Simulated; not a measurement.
# MnCl2N2H4, PBE +U: a self-consistent calculation at fixed positions

Program: an electronic-structure code (development build), plane waves with its own PAW datasets. The cell is a known structure type with other elements put in, at an estimated volume. It was generated, and needn't be a real material.

## Input

Lengths are in Å, energies in eV and positions fractional. Keys for the starting density, mixing and convergence are left out.

```yaml
crystal:
  lattice:
    - [3.74956068, 4.32790375, 0.0]
    - [3.74956068, -4.32790375, 0.0]
    - [0.5498626, 0.0, -3.64440187]
  atoms:
    - { symbol: Mn, position: [0.0, 0.0, 0.0] }
    - { symbol: Cl, position: [0.23723, 0.23723, 0.4412] }
    - { symbol: Cl, position: [0.76277, 0.76277, 0.5588] }
    - { symbol: "N", position: [0.2342, 0.7658, 0.0] }
    - { symbol: "N", position: [0.7658, 0.2342, 0.0] }
    - { symbol: H, position: [0.40955, 0.80195, 0.977] }
    - { symbol: H, position: [0.19805, 0.59045, 0.023] }
    - { symbol: H, position: [0.59045, 0.19805, 0.023] }
    - { symbol: H, position: [0.80195, 0.40955, 0.977] }
  symmetry: { detect: false, time_reversal: true }
kpoints:
  mp_grid: { grid: [3, 3, 5], shift: [0.0, 0.0, 0.0] }
magnetization:
  spin_polarized: true
scf:
  occupations: { method: fermi_dirac, width: 0.1175 }
  lower_state_search: "off"
hamiltonian:
  pseudopotentials: { kind: paw }
  xc: pbe
  hubbard:
    projectors: all-electron-ortho-atomic
    sites: [{ species: Mn, l: d, u_eff: 5.19 }]
basis:
  ecutwfc: 420
```

## Result

- Free energy: -6889.7707 eV per cell, -765.5301 eV per atom (its zero depends on the PAW datasets)
- Energy extrapolated to zero smearing: -6889.7071 eV per cell
- Valence electrons: 43
- k-points at the start of the run: 23
- Spin: collinear
- Total spin moment of the cell: about -3.0 μB

Electrons near each atom are the smooth valence density's integral over a sphere (radii in Å: Mn 1.40, Cl 1.28, N 1.02, H 0.66). The spheres may overlap, only waves up to 11 Å⁻¹ are summed, and the values aren't ionic charges. The spin moments are the program's own, from other spheres that don't overlap.

| Atom | Electrons | Spin moment, μB |
|---|---|---|
| Mn 1 | 14.19 | -3.87 |
| Cl 2 | 6.22 | 0.05 |
| Cl 3 | 6.22 | 0.05 |
| N 4 | 5.18 | 0.18 |
| N 5 | 5.18 | 0.18 |
| H 6 | 1.01 | 0.00 |
| H 7 | 1.01 | 0.00 |
| H 8 | 1.01 | 0.00 |
| H 9 | 1.01 | 0.00 |

Eigenvalues of the Hubbard occupation matrices (spin up; spin down):

- Mn 1 3d: 0.02 0.02 0.05 0.09 0.16; 0.85 0.97 0.99 1.00 1.00

Long-wave Fourier components of the smooth valence density, as its integral over the cell times exp(-iG·r), in electrons:

| h k l | d, Å | Re | Im |
|---|---|---|---|
| 0 1 0 | 5.631 | 14.1 | 0.00 |
| 1 0 0 | 5.631 | 14.1 | 0.00 |
| 1 -1 0 | 4.328 | 11.8 | 0.00 |
| 1 1 0 | 3.708 | 11.1 | 0.00 |
| 0 0 1 | 3.644 | 13.2 | 0.00 |
| 1 0 1 | 3.231 | 7.33 | 0.00 |
| 0 1 1 | 3.231 | 7.33 | 0.00 |
| 0 1 -1 | 2.913 | 12.2 | 0.00 |
| 1 0 -1 | 2.913 | 12.2 | 0.00 |
| 1 1 1 | 2.818 | 22.8 | 0.00 |
| 0 2 0 | 2.816 | -3.21 | 0.00 |
| 2 0 0 | 2.816 | -3.21 | 0.00 |
| 1 -1 1 | 2.788 | -3.95 | 0.00 |
| 1 -1 -1 | 2.788 | -3.95 | 0.00 |

This state isn't known to be the ground state.
